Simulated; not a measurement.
# ScSrO3, PBEsol: a self-consistent calculation at fixed positions

Program: an electronic-structure code (development build), plane waves with its own PAW datasets. The cell is a known structure type with other elements put in, at an estimated volume, with no exact symmetry. It was generated, and needn't be a real material.

## Input

Lengths are in Å, energies in eV and positions fractional. Keys for the starting density, mixing and convergence are left out.

```yaml
crystal:
  lattice:
    - [4.14378382, -0.00248702, -0.01468243]
    - [-0.00248702, 4.17715889, -0.00954258]
    - [-0.01468243, -0.00954258, 4.19785812]
  atoms:
    - { symbol: Sc, position: [0.021598, 0.972989, 0.013468] }
    - { symbol: Sr, position: [0.479884, 0.494382, 0.524236] }
    - { symbol: O, position: [0.486844, 0.990114, 0.99587] }
    - { symbol: O, position: [0.007199, 0.492413, 0.011215] }
    - { symbol: O, position: [0.982236, 0.994859, 0.504322] }
kpoints:
  mp_grid: { grid: [4, 4, 4], shift: [0.0, 0.0, 0.0] }
magnetization:
  spin_polarized: false
scf:
  occupations: { method: fermi_dirac }
  lower_state_search: "off"
hamiltonian:
  pseudopotentials: { kind: paw }
  xc: pbesol
basis:
  ecutwfc: 420
```

## Result

- Free energy: -7292.3438 eV per cell, -1458.4688 eV per atom (its zero depends on the PAW datasets)
- Energy extrapolated to zero smearing: -7292.2631 eV per cell
- Valence electrons: 39
- k-points at the start of the run: 36
- Spin: not polarised

Electrons near each atom are the smooth valence density's integral over a sphere (radii in Å: Sc 1.40, Sr 1.40, O 0.95). The spheres may overlap, only waves up to 11 Å⁻¹ are summed, and the values aren't ionic charges.

| Atom | Electrons |
|---|---|
| Sc 1 | 10.32 |
| Sr 2 | 7.94 |
| O 3 | 5.59 |
| O 4 | 5.57 |
| O 5 | 5.56 |

Long-wave Fourier components of the smooth valence density, as its integral over the cell times exp(-iG·r), in electrons:

| h k l | d, Å | Re | Im |
|---|---|---|---|
| 0 0 1 | 4.198 | 6.91 | 0.21 |
| 0 1 0 | 4.177 | 6.76 | 1.36 |
| 1 0 0 | 4.144 | 6.81 | -1.95 |
| 0 1 -1 | 2.968 | 6.11 | 1.81 |
| 1 0 -1 | 2.959 | 6.19 | 0.17 |
| 0 1 1 | 2.954 | 6.26 | 0.48 |
| 1 -1 0 | 2.944 | 5.99 | -0.80 |
| 1 1 0 | 2.940 | 6.22 | 0.92 |
| 1 0 1 | 2.939 | 6.14 | -2.87 |
| 1 1 -1 | 2.417 | -9.31 | -1.80 |
| 1 -1 -1 | 2.412 | -9.51 | -2.25 |
| 1 -1 1 | 2.408 | -9.80 | -1.53 |
| 1 1 1 | 2.399 | -9.35 | -1.11 |
| 0 0 2 | 2.099 | 16.3 | -1.95 |

This state isn't known to be the ground state.
